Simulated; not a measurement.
# La3Ga6, PBE: a self-consistent calculation at fixed positions

Program: an electronic-structure code (development build), plane waves with its own PAW datasets. The cell is a slab in vacuum. It was generated, and needn't be a real material.

## Input

Lengths are in Å, energies in eV and positions fractional. Keys for the starting density, mixing and convergence are left out.

```yaml
crystal:
  lattice:
    - [4.334784, 0.0, 0.0]
    - [-0.151395, -4.36951, 0.0]
    - [0.0, 0.0, 19.226384]
  atoms:
    - { symbol: La, position: [0.976532, 0.58724, 0.153508] }
    - { symbol: La, position: [0.004348, 0.115367, 0.347591] }
    - { symbol: La, position: [0.03085, 0.66636, 0.553101] }
    - { symbol: Ga, position: [0.478867, 0.113806, 0.094305] }
    - { symbol: Ga, position: [0.521853, 0.601647, 0.289105] }
    - { symbol: Ga, position: [0.487468, 0.151084, 0.49462] }
    - { symbol: Ga, position: [0.505576, 0.593868, 0.032585] }
    - { symbol: Ga, position: [0.50295, 0.067855, 0.234195] }
    - { symbol: Ga, position: [0.513346, 0.615721, 0.412259] }
kpoints:
  mp_grid: { grid: [4, 4, 1], shift: [0.5, 0.5, 0.0] }
magnetization:
  spin_polarized: false
scf:
  occupations: { method: fermi_dirac }
  lower_state_search: "off"
hamiltonian:
  pseudopotentials: { kind: paw }
  xc: pbe
basis:
  ecutwfc: 420
```

## Result

- Free energy: -41450.9288 eV per cell, -4605.6588 eV per atom (its zero depends on the PAW datasets)
- Energy extrapolated to zero smearing: -41450.8079 eV per cell
- Valence electrons: 111
- k-points at the start of the run: 8
- Spin: not polarised

Electrons near each atom are the smooth valence density's integral over a sphere (radii in Å: La 1.40, Ga 1.40). The spheres may overlap, only waves up to 11 Å⁻¹ are summed, and the values aren't ionic charges.

| Atom | Electrons |
|---|---|
| La 1 | 8.20 |
| La 2 | 8.21 |
| La 3 | 8.14 |
| Ga 4 | 12.11 |
| Ga 5 | 12.33 |
| Ga 6 | 11.97 |
| Ga 7 | 11.91 |
| Ga 8 | 12.22 |
| Ga 9 | 12.10 |

Long-wave Fourier components of the smooth valence density, as its integral over the cell times exp(-iG·r), in electrons:

| h k l | d, Å | Re | Im |
|---|---|---|---|
| 0 0 1 | 19.226 | -12.5 | -56.3 |
| 0 0 2 | 9.613 | 12.0 | -6.96 |
| 0 0 3 | 6.409 | -3.93 | -8.46 |
| 0 0 4 | 4.807 | 11.5 | -17.1 |
| 0 1 0 | 4.370 | -5.12 | 3.72 |
| 1 0 0 | 4.332 | -44.9 | 0.24 |
| 0 1 1 | 4.261 | -1.04 | -0.68 |
| 0 1 -1 | 4.261 | -1.26 | 0.33 |
| 1 0 1 | 4.226 | -1.36 | 27.0 |
| 1 0 -1 | 4.226 | -6.05 | -25.5 |
| 0 1 2 | 3.978 | -10.2 | -5.30 |
| 0 1 -2 | 3.978 | -2.40 | 5.94 |
| 1 0 2 | 3.950 | -10.7 | -5.50 |
| 1 0 -2 | 3.950 | -6.32 | -0.90 |

This state isn't known to be the ground state.
